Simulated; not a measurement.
# SnF2N2H4, a composed functional: a self-consistent calculation at fixed positions

Program: an electronic-structure code (development build), plane waves with its own PAW datasets. The cell is strained, with displaced atoms. It was generated, and needn't be a real material.

## Input

Lengths are in Å, energies in eV and positions fractional. Keys for the starting density, mixing and convergence are left out.

```yaml
crystal:
  lattice:
    - [-0.014268, 3.185589, -0.008441]
    - [5.251423, -1.616276, -0.010934]
    - [1.352804, 0.006613, -4.889179]
  atoms:
    - { symbol: Sn, position: [0.000887, 0.997709, 0.00412] }
    - { symbol: F, position: [0.876144, 0.763909, 0.744144] }
    - { symbol: F, position: [0.134341, 0.237998, 0.241618] }
    - { symbol: "N", position: [0.622161, 0.21663, 0.767158] }
    - { symbol: "N", position: [0.377937, 0.773298, 0.22985] }
    - { symbol: H, position: [0.601338, 0.216357, 0.559892] }
    - { symbol: H, position: [0.400807, 0.780561, 0.446368] }
    - { symbol: H, position: [0.711457, 0.412423, 0.775808] }
    - { symbol: H, position: [0.301439, 0.597554, 0.229517] }
kpoints:
  mp_grid: { grid: [4, 2, 2], shift: [0, 0, 0] }
magnetization:
  spin_polarized: false
scf:
  occupations: { method: gaussian, width: 0.0424 }
hamiltonian:
  pseudopotentials: { kind: paw }
  xc:
    exchange: hjs_pbesol
    correlation: pbesol
    exx: { coeff: 0.253, omega: 0.197 }
basis:
  ecutwfc: 420
```

## Result

The hybrid ran on the mesh above. Its free energy and density were then corrected to a 6×4×4 mesh, by adding the change that a PBEsol run showed between the two meshes.

- Free energy: -8406.0710 eV per cell, -934.0079 eV per atom (its zero depends on the PAW datasets)
- Valence electrons: 42
- k-points at the start of the run: 12
- Spin: not polarised

Electrons near each atom are the smooth valence density's integral over a sphere (radii in Å: Sn 1.40, F 0.96, N 1.02, H 0.66). The spheres may overlap, only waves up to 11 Å⁻¹ are summed, and the values aren't ionic charges.

| Atom | Electrons |
|---|---|
| Sn 1 | 12.76 |
| F 2 | 6.75 |
| F 3 | 6.77 |
| N 4 | 5.34 |
| N 5 | 5.41 |
| H 6 | 0.87 |
| H 7 | 0.78 |
| H 8 | 0.91 |
| H 9 | 1.15 |

Long-wave Fourier components of the smooth valence density, as its integral over the cell times exp(-iG·r), in electrons:

| h k l | d, Å | Re | Im |
|---|---|---|---|
| 0 1 0 | 5.050 | 12.7 | 0.25 |
| 0 0 1 | 4.885 | 10.8 | -0.23 |
| 0 1 1 | 4.108 | 6.75 | -0.27 |
| 0 1 -1 | 3.116 | 11.2 | -0.40 |
| 1 -1 0 | 3.047 | 9.98 | -0.18 |
| 1 0 0 | 3.029 | 9.54 | -0.29 |
| 1 0 1 | 2.679 | -5.51 | -0.32 |
| 1 -1 -1 | 2.679 | -3.92 | 0.67 |
| 0 2 1 | 2.540 | 6.90 | 0.16 |
| 0 2 0 | 2.525 | -8.96 | -0.08 |
| 1 -1 1 | 2.501 | 17.6 | -0.30 |
| 1 0 -1 | 2.481 | 19.1 | -0.48 |
| 0 1 2 | 2.476 | 6.64 | -0.38 |
| 0 0 2 | 2.443 | -8.75 | -1.32 |

This state isn't known to be the ground state.
